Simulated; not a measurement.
# YK3F6, a composed functional: a self-consistent calculation at fixed positions

Program: an electronic-structure code (development build), plane waves with its own PAW datasets. The cell is a known structure type with other elements put in, then strained and with its atoms displaced. It was generated, and needn't be a real material.

## Input

Lengths are in Å, energies in eV and positions fractional. Keys for the starting density, mixing and convergence are left out.

```yaml
crystal:
  lattice:
    - [-0.06641, 6.94148, 0.074722]
    - [6.784493, -0.06641, 0.083276]
    - [3.299938, 3.384503, -4.765429]
  atoms:
    - { symbol: "Y", position: [0.002802, 0.995066, 0.997739] }
    - { symbol: K, position: [0.502824, 0.499947, 0.998074] }
    - { symbol: F, position: [0.995415, 0.284719, 0.004756] }
    - { symbol: F, position: [0.291389, 0.997798, 0.000485] }
    - { symbol: F, position: [0.994295, 0.702253, 0.00558] }
    - { symbol: F, position: [0.712295, 0.003409, 0.999988] }
    - { symbol: F, position: [0.2129, 0.210173, 0.58253] }
    - { symbol: F, position: [0.788405, 0.783383, 0.42189] }
    - { symbol: K, position: [0.752809, 0.252217, 0.498065] }
    - { symbol: K, position: [0.242054, 0.753998, 0.501265] }
kpoints:
  mp_grid: { grid: [2, 2, 2], shift: [0, 0, 0] }
magnetization:
  spin_polarized: false
scf:
  occupations: { method: cold, width: 0.0269 }
hamiltonian:
  pseudopotentials: { kind: paw }
  xc:
    exchange: pbe
    correlation: pbe
    exx: { coeff: 0.421, omega: 0.116 }
basis:
  ecutwfc: 420
```

## Result

The hybrid ran on the mesh above. Its free energy and density were then corrected to a 3×3×4 mesh, by adding the change that a PBE run showed between the two meshes.

- Free energy: -13333.7749 eV per cell, -1333.3775 eV per atom (its zero depends on the PAW datasets)
- Valence electrons: 80
- k-points at the start of the run: 8
- Spin: not polarised

Electrons near each atom are the smooth valence density's integral over a sphere (radii in Å: Y 1.40, K 1.40, F 0.96). The spheres may overlap, only waves up to 11 Å⁻¹ are summed, and the values aren't ionic charges.

| Atom | Electrons |
|---|---|
| Y 1 | 9.85 |
| K 2 | 7.77 |
| F 3 | 6.82 |
| F 4 | 6.81 |
| F 5 | 6.83 |
| F 6 | 6.81 |
| F 7 | 6.81 |
| F 8 | 6.80 |
| K 9 | 7.78 |
| K 10 | 7.78 |

Long-wave Fourier components of the smooth valence density, as its integral over the cell times exp(-iG·r), in electrons:

| h k l | d, Å | Re | Im |
|---|---|---|---|
| 1 0 0 | 5.701 | 15.1 | 0.48 |
| 0 1 0 | 5.621 | 14.4 | 0.11 |
| 1 0 1 | 5.583 | 14.6 | -0.03 |
| 0 1 1 | 5.492 | 14.7 | 0.19 |
| 1 -1 0 | 4.899 | 7.25 | -1.25 |
| 0 0 1 | 4.843 | 15.9 | -0.13 |
| 1 1 1 | 4.803 | 7.56 | 0.12 |
| 2 0 1 | 3.470 | 36.8 | 0.51 |
| 1 1 0 | 3.467 | 6.42 | -0.42 |
| 1 -1 1 | 3.448 | 6.14 | 0.75 |
| 1 -1 -1 | 3.440 | 6.28 | -0.10 |
| 0 2 1 | 3.391 | 36.3 | -0.18 |
| 1 1 2 | 3.356 | 6.54 | 0.43 |
| 2 -1 0 | 2.972 | -10.4 | -0.17 |

This state isn't known to be the ground state.
